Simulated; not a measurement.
# Tl2Mo2N4, PBE: a self-consistent calculation at fixed positions

Program: an electronic-structure code (development build), plane waves with its own PAW datasets. The cell is disordered. It was generated, and needn't be a real material.

## Input

Lengths are in Å, energies in eV and positions fractional. Keys for the starting density, mixing and convergence are left out.

```yaml
crystal:
  lattice:
    - [5.052986, 0.367442, -1.113173]
    - [-0.827803, 5.025417, -0.140626]
    - [-0.097252, -0.926289, 4.44393]
  atoms:
    - { symbol: Tl, position: [0.540111, 0.647308, 0.618197] }
    - { symbol: Tl, position: [0.920193, 0.412862, 0.268975] }
    - { symbol: Mo, position: [0.353594, 0.366278, 0.99201] }
    - { symbol: Mo, position: [0.951526, 0.970931, 0.536838] }
    - { symbol: "N", position: [0.295403, 0.866051, 0.923185] }
    - { symbol: "N", position: [0.00265, 0.757647, 0.040073] }
    - { symbol: "N", position: [0.587244, 0.198077, 0.620921] }
    - { symbol: "N", position: [0.283764, 0.072971, 0.299741] }
kpoints:
  mp_grid: { grid: [4, 4, 4], shift: [0.0, 0.5, 0.5] }
magnetization:
  spin_polarized: false
scf:
  occupations: { method: fermi_dirac }
  lower_state_search: "off"
hamiltonian:
  pseudopotentials: { kind: paw }
  xc: pbe
basis:
  ecutwfc: 420
```

## Result

- Free energy: -34322.5384 eV per cell, -4290.3173 eV per atom (its zero depends on the PAW datasets)
- Energy extrapolated to zero smearing: -34322.4271 eV per cell
- Valence electrons: 74
- k-points at the start of the run: 32
- Spin: not polarised

Electrons near each atom are the smooth valence density's integral over a sphere (radii in Å: Tl 1.40, Mo 1.40, N 1.02). The spheres may overlap, only waves up to 11 Å⁻¹ are summed, and the values aren't ionic charges.

| Atom | Electrons |
|---|---|
| Tl 1 | 11.56 |
| Tl 2 | 11.52 |
| Mo 3 | 12.51 |
| Mo 4 | 12.50 |
| N 5 | 4.61 |
| N 6 | 4.57 |
| N 7 | 4.59 |
| N 8 | 4.58 |

Long-wave Fourier components of the smooth valence density, as its integral over the cell times exp(-iG·r), in electrons:

| h k l | d, Å | Re | Im |
|---|---|---|---|
| 1 0 0 | 4.975 | 1.43 | -4.16 |
| 0 1 0 | 4.912 | -2.90 | -1.97 |
| 0 0 1 | 4.258 | -4.37 | -0.20 |
| 1 0 -1 | 3.782 | -2.99 | -1.70 |
| 1 -1 0 | 3.781 | 11.5 | -4.04 |
| 0 1 -1 | 3.717 | -1.64 | -7.94 |
| 1 1 0 | 3.265 | 5.48 | -0.21 |
| 1 1 -1 | 3.178 | -2.65 | -1.12 |
| 0 1 1 | 2.877 | -14.4 | 0.82 |
| 1 0 1 | 2.872 | -3.63 | -23.5 |
| 1 -1 -1 | 2.844 | 0.66 | -13.2 |
| 1 -1 1 | 2.812 | -7.82 | 2.91 |
| 2 0 0 | 2.487 | 10.5 | 11.3 |
| 2 0 -1 | 2.458 | -16.9 | 3.72 |

This state isn't known to be the ground state.
